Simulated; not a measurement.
# K2O2Si, HSE06: a self-consistent calculation at fixed positions

Program: an electronic-structure code (development build), plane waves with its own PAW datasets. The cell is a known structure type with other elements put in, at an estimated volume. It was generated, and needn't be a real material.

## Input

Lengths are in Å, energies in eV and positions fractional. Keys for the starting density, mixing and convergence are left out.

```yaml
crystal:
  lattice:
    - [0.0, 3.742209, 0.0]
    - [3.742209, 0.0, 0.0]
    - [1.871105, 1.871105, -7.28746]
  atoms:
    - { symbol: K, position: [0.325, 0.325, 0.35] }
    - { symbol: K, position: [0.675, 0.675, 0.65] }
    - { symbol: O, position: [0.147, 0.147, 0.706] }
    - { symbol: O, position: [0.853, 0.853, 0.294] }
    - { symbol: Si, position: [0.0, 0.0, 0.0] }
kpoints:
  mp_grid: { grid: [3, 3, 2], shift: [0, 0, 0] }
magnetization:
  spin_polarized: false
scf:
  occupations: { method: fermi_dirac }
hamiltonian:
  pseudopotentials: { kind: paw }
  xc: hse06
basis:
  ecutwfc: 420
```

## Result

The hybrid ran on the mesh above. Its free energy and density were then corrected to a 5×5×3 mesh, by adding the change that a PBE run showed between the two meshes.

- Free energy: -4846.0564 eV per cell, -969.2113 eV per atom (its zero depends on the PAW datasets)
- Valence electrons: 34
- k-points at the start of the run: 8
- Spin: not polarised

Electrons near each atom are the smooth valence density's integral over a sphere (radii in Å: K 1.40, O 0.95, Si 1.40). The spheres may overlap, only waves up to 11 Å⁻¹ are summed, and the values aren't ionic charges.

| Atom | Electrons |
|---|---|
| K 1 | 7.92 |
| K 2 | 7.92 |
| O 3 | 5.53 |
| O 4 | 5.53 |
| Si 5 | 2.68 |

Long-wave Fourier components of the smooth valence density, as its integral over the cell times exp(-iG·r), in electrons:

| h k l | d, Å | Re | Im |
|---|---|---|---|
| 0 0 1 | 7.287 | -9.48 | 0.00 |
| 0 0 2 | 3.644 | -11.1 | 0.00 |
| 0 1 1 | 3.625 | 2.24 | 0.00 |
| 1 0 1 | 3.625 | 2.24 | 0.00 |
| 0 1 0 | 3.625 | 2.24 | 0.00 |
| 1 0 0 | 3.625 | 2.24 | 0.00 |
| 0 1 2 | 2.965 | 2.38 | 0.00 |
| 0 1 -1 | 2.965 | 2.38 | 0.00 |
| 1 0 2 | 2.965 | 2.38 | 0.00 |
| 1 0 -1 | 2.965 | 2.38 | 0.00 |
| 1 1 1 | 2.646 | 17.7 | 0.00 |
| 1 -1 0 | 2.646 | 17.7 | 0.00 |
| 1 1 0 | 2.487 | -6.60 | 0.00 |
| 1 1 2 | 2.487 | -6.60 | 0.00 |

This state isn't known to be the ground state.
